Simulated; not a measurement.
# S6Rb4, r2SCAN: a self-consistent calculation at fixed positions

Program: an electronic-structure code (development build), plane waves with its own PAW datasets. The cell matches entry 1527164 of the Crystallography Open Database, at 0.981 times its volume per atom.

## Input

Lengths are in Å, energies in eV and positions fractional. Keys for the starting density, mixing and convergence are left out.

```yaml
crystal:
  lattice:
    - [3.732643, 5.154555, 0.0]
    - [3.732643, -5.154555, 0.0]
    - [0.0, 0.0, -7.719661]
  atoms:
    - { symbol: S, position: [0.0629, 0.3855, 0.1508] }
    - { symbol: S, position: [0.9371, 0.6145, 0.6508] }
    - { symbol: S, position: [0.6145, 0.9371, 0.1508] }
    - { symbol: S, position: [0.3855, 0.0629, 0.6508] }
    - { symbol: Rb, position: [0.57, 0.43, 0.3167] }
    - { symbol: Rb, position: [0.43, 0.57, 0.8167] }
    - { symbol: Rb, position: [0.1049, 0.8951, 0.0391] }
    - { symbol: Rb, position: [0.8951, 0.1049, 0.5391] }
    - { symbol: S, position: [0.7947, 0.2053, 0.0] }
    - { symbol: S, position: [0.2053, 0.7947, 0.5] }
kpoints:
  mp_grid: { grid: [3, 3, 3], shift: [0.0, 0.0, 0.0] }
magnetization:
  spin_polarized: false
scf:
  occupations: { method: fermi_dirac }
  lower_state_search: "off"
hamiltonian:
  pseudopotentials: { kind: paw }
  xc: r2scan
basis:
  ecutwfc: 500
```

## Result

- Free energy: -18556.4139 eV per cell, -1855.6414 eV per atom (its zero depends on the PAW datasets)
- Energy extrapolated to zero smearing: -18556.4138 eV per cell
- Valence electrons: 72
- k-points at the start of the run: 8
- Spin: not polarised

Electrons near each atom are the smooth valence density's integral over a sphere (radii in Å: S 1.32, Rb 1.40). The spheres may overlap, only waves up to 11 Å⁻¹ are summed, and the values aren't ionic charges.

| Atom | Electrons |
|---|---|
| S 1 | 5.40 |
| S 2 | 5.40 |
| S 3 | 5.40 |
| S 4 | 5.40 |
| Rb 5 | 7.46 |
| Rb 6 | 7.46 |
| Rb 7 | 7.49 |
| Rb 8 | 7.49 |
| S 9 | 5.50 |
| S 10 | 5.50 |

Long-wave Fourier components of the smooth valence density, as its integral over the cell times exp(-iG·r), in electrons:

| h k l | d, Å | Re | Im |
|---|---|---|---|
| 0 1 0 | 6.046 | 2.90 | 0.00 |
| 1 0 0 | 6.046 | 2.90 | 0.00 |
| 1 -1 0 | 5.155 | -4.14 | 0.00 |
| 0 1 1 | 4.760 | -4.96 | 0.16 |
| 0 1 -1 | 4.760 | 4.96 | 0.16 |
| 1 0 1 | 4.760 | 4.96 | -0.16 |
| 1 0 -1 | 4.760 | -4.96 | -0.16 |
| 1 -1 1 | 4.287 | 0.77 | 5.38 |
| 1 -1 -1 | 4.287 | -0.77 | 5.38 |
| 0 0 2 | 3.860 | 4.75 | -11.1 |
| 1 1 0 | 3.733 | 14.2 | 0.00 |
| 0 1 2 | 3.253 | 13.1 | -10.4 |
| 0 1 -2 | 3.253 | 13.1 | 10.4 |
| 1 0 2 | 3.253 | 13.1 | -10.4 |

This state isn't known to be the ground state.
